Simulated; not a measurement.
# OF2, B3LYP5: a self-consistent calculation at fixed positions

Program: an electronic-structure code (development build), plane waves with its own PAW datasets. The system is an isolated atom, molecule or cluster in a periodic box.

## Input

Lengths are in Å, energies in eV and positions fractional. Keys for the starting density, mixing and convergence are left out.

```yaml
crystal:
  lattice:
    - [12.080752, 0.0, 0.0]
    - [0.0, 12.080752, 0.0]
    - [0.0, 0.0, 12.080752]
  atoms:
    - { symbol: O, position: [0.5, 0.5, 0.5] }
    - { symbol: F, position: [0.5, 0.5, 0.603943137] }
    - { symbol: F, position: [0.5, 0.5, 0.396056863] }
kpoints:
  mp_grid: { grid: [1, 1, 1], shift: [0, 0, 0] }
magnetization:
  spin_polarized: false
scf:
  occupations: { method: fermi_dirac }
hamiltonian:
  pseudopotentials: { kind: paw }
  xc: b3lyp5
basis:
  ecutwfc: 420
```

## Result

- Free energy: -2172.3917 eV per cell, -724.1306 eV per atom (its zero depends on the PAW datasets)
- Valence electrons: 20
- k-points at the start of the run: 1
- Spin: not polarised

Electrons near each atom are the smooth valence density's integral over a sphere (radii in Å: O 0.95, F 0.96). The spheres may overlap, only waves up to 11 Å⁻¹ are summed, and the values aren't ionic charges.

| Atom | Electrons |
|---|---|
| O 1 | 6.47 |
| F 2 | 6.89 |
| F 3 | 6.89 |

Long-wave Fourier components of the smooth valence density, as its integral over the cell times exp(-iG·r), in electrons:

| h k l | d, Å | Re | Im |
|---|---|---|---|
| 0 0 1 | 12.081 | -16.8 | 0.00 |
| 0 1 0 | 12.081 | -19.6 | 0.00 |
| 1 0 0 | 12.081 | -19.6 | 0.00 |
| 0 1 1 | 8.542 | 16.5 | 0.00 |
| 0 1 -1 | 8.542 | 16.5 | 0.00 |
| 1 0 1 | 8.542 | 16.5 | 0.00 |
| 1 0 -1 | 8.542 | 16.5 | 0.00 |
| 1 1 0 | 8.542 | 19.2 | 0.00 |
| 1 -1 0 | 8.542 | 19.2 | 0.00 |
| 1 1 1 | 6.975 | -16.1 | 0.00 |
| 1 1 -1 | 6.975 | -16.1 | 0.00 |
| 1 -1 1 | 6.975 | -16.1 | 0.00 |
| 1 -1 -1 | 6.975 | -16.1 | 0.00 |
| 0 0 2 | 6.040 | 8.95 | 0.00 |

This state isn't known to be the ground state.
